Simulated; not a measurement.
# V2O4, PBE +U: a self-consistent calculation at fixed positions

Program: an electronic-structure code (development build), plane waves with its own PAW datasets. The cell is a known structure type with other elements put in, at an estimated volume. It was generated, and needn't be a real material.

## Input

Lengths are in Å, energies in eV and positions fractional. Keys for the starting density, mixing and convergence are left out.

```yaml
crystal:
  lattice:
    - [4.57463346, 0.0, 0.0]
    - [0.0, 4.57463346, 0.0]
    - [0.0, 0.0, 3.00714297]
  atoms:
    - { symbol: V, position: [0.0, 0.0, 0.0], spin: 1.0 }
    - { symbol: V, position: [0.5, 0.5, 0.5], spin: 1.0 }
    - { symbol: O, position: [0.304, 0.304, 0.0] }
    - { symbol: O, position: [0.696, 0.696, 0.0] }
    - { symbol: O, position: [0.804, 0.196, 0.5] }
    - { symbol: O, position: [0.196, 0.804, 0.5] }
kpoints:
  mp_grid: { grid: [4, 4, 6], shift: [0.5, 0.5, 0.0] }
magnetization:
  spin_polarized: true
scf:
  occupations: { method: fermi_dirac }
hamiltonian:
  pseudopotentials: { kind: paw }
  xc: pbe
  hubbard:
    projectors: all-electron-ortho-atomic
    sites: [{ species: V, l: d, u_eff: 5.0 }]
basis:
  ecutwfc: 420
```

## Result

- Free energy: -8090.2432 eV per cell, -1348.3739 eV per atom (its zero depends on the PAW datasets)
- Energy extrapolated to zero smearing: -8090.2430 eV per cell
- Valence electrons: 50
- k-points at the start of the run: 12
- Spin: collinear
- Total spin moment of the cell: about 2.0 μB

Electrons near each atom are the smooth valence density's integral over a sphere (radii in Å: V 1.40, O 0.95). The spheres may overlap, only waves up to 11 Å⁻¹ are summed, and the values aren't ionic charges. The spin moments are the program's own, from other spheres that don't overlap.

| Atom | Electrons | Spin moment, μB |
|---|---|---|
| V 1 | 12.88 | 0.92 |
| V 2 | 12.88 | 0.92 |
| O 3 | 5.74 | -0.07 |
| O 4 | 5.74 | -0.07 |
| O 5 | 5.74 | -0.07 |
| O 6 | 5.74 | -0.07 |

Long-wave Fourier components of the smooth valence density, as its integral over the cell times exp(-iG·r), in electrons:

| h k l | d, Å | Re | Im |
|---|---|---|---|
| 1 1 0 | 3.235 | 19.0 | 0.00 |
| 1 -1 0 | 3.235 | 19.0 | 0.00 |
| 0 1 1 | 2.513 | 8.84 | 0.00 |
| 0 1 -1 | 2.513 | 8.84 | 0.00 |
| 1 0 1 | 2.513 | 8.84 | 0.00 |
| 1 0 -1 | 2.513 | 8.84 | 0.00 |
| 0 2 0 | 2.287 | 1.94 | 0.00 |
| 2 0 0 | 2.287 | 1.94 | 0.00 |
| 1 1 1 | 2.202 | -12.1 | 0.00 |
| 1 1 -1 | 2.202 | -12.1 | 0.00 |
| 1 -1 1 | 2.202 | 12.1 | 0.00 |
| 1 -1 -1 | 2.202 | 12.1 | 0.00 |
| 1 2 0 | 2.046 | 7.59 | 0.00 |
| 1 -2 0 | 2.046 | -7.59 | 0.00 |

This state isn't known to be the ground state.
